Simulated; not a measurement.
# Ca4C8, a composed functional: a self-consistent calculation at fixed positions

Program: an electronic-structure code (development build), plane waves with its own PAW datasets. The cell is a slab in vacuum. It was generated, and needn't be a real material.

## Input

Lengths are in Å, energies in eV and positions fractional. Keys for the starting density, mixing and convergence are left out.

```yaml
crystal:
  lattice:
    - [5.723329, 0.0, 0.0]
    - [0.561573, 7.976424, 0.0]
    - [0.0, 0.0, 11.411995]
  atoms:
    - { symbol: Ca, position: [0.223014, 0.68786, 0.337754] }
    - { symbol: Ca, position: [0.753102, 0.946765, 0.146686] }
    - { symbol: Ca, position: [0.222618, 0.20767, 0.334971] }
    - { symbol: Ca, position: [0.736489, 0.458514, 0.153543] }
    - { symbol: C, position: [0.886985, 0.339919, 0.317414] }
    - { symbol: C, position: [0.088552, 0.443042, 0.255355] }
    - { symbol: C, position: [0.865684, 0.57485, 0.332754] }
    - { symbol: C, position: [0.122332, 0.937478, 0.027666] }
    - { symbol: C, position: [0.574955, 0.04533, 0.320586] }
    - { symbol: C, position: [0.389893, 0.453015, 0.034781] }
    - { symbol: C, position: [0.576212, 0.853121, 0.34215] }
    - { symbol: C, position: [0.369573, 0.93997, 0.26261] }
kpoints:
  mp_grid: { grid: [3, 3, 1], shift: [0.0, 0.0, 0.0] }
magnetization:
  spin_polarized: false
scf:
  occupations: { method: fermi_dirac }
  lower_state_search: "off"
hamiltonian:
  pseudopotentials: { kind: paw }
  xc: { exchange: { rpw86: 0.86, rpbe: 0.14 }, correlation: lda }
basis:
  ecutwfc: 420
```

## Result

- Free energy: -9471.8198 eV per cell, -789.3183 eV per atom (its zero depends on the PAW datasets)
- Energy extrapolated to zero smearing: -9471.5360 eV per cell
- Valence electrons: 72
- k-points at the start of the run: 5
- Spin: not polarised

Electrons near each atom are the smooth valence density's integral over a sphere (radii in Å: Ca 1.40, C 1.06). The spheres may overlap, only waves up to 11 Å⁻¹ are summed, and the values aren't ionic charges.

| Atom | Electrons |
|---|---|
| Ca 1 | 8.62 |
| Ca 2 | 8.48 |
| Ca 3 | 8.84 |
| Ca 4 | 8.70 |
| C 5 | 3.75 |
| C 6 | 3.84 |
| C 7 | 3.52 |
| C 8 | 3.07 |
| C 9 | 3.93 |
| C 10 | 3.09 |
| C 11 | 3.86 |
| C 12 | 3.90 |

Long-wave Fourier components of the smooth valence density, as its integral over the cell times exp(-iG·r), in electrons:

| h k l | d, Å | Re | Im |
|---|---|---|---|
| 0 0 1 | 11.412 | 1.34 | -54.2 |
| 0 1 0 | 7.976 | -0.97 | 1.14 |
| 0 1 1 | 6.538 | 0.38 | 1.10 |
| 0 1 -1 | 6.538 | 0.02 | -1.04 |
| 1 0 0 | 5.709 | 1.40 | -0.87 |
| 0 0 2 | 5.706 | -21.0 | 9.07 |
| 1 0 1 | 5.106 | 0.20 | 6.85 |
| 1 0 -1 | 5.106 | -2.06 | 9.64 |
| 1 1 0 | 4.805 | -7.87 | -3.75 |
| 0 1 2 | 4.641 | 0.71 | 1.56 |
| 0 1 -2 | 4.641 | 1.14 | 1.26 |
| 1 -1 0 | 4.495 | -7.03 | 1.56 |
| 1 1 1 | 4.428 | 4.41 | 13.4 |
| 1 1 -1 | 4.428 | 13.5 | -6.98 |

This state isn't known to be the ground state.
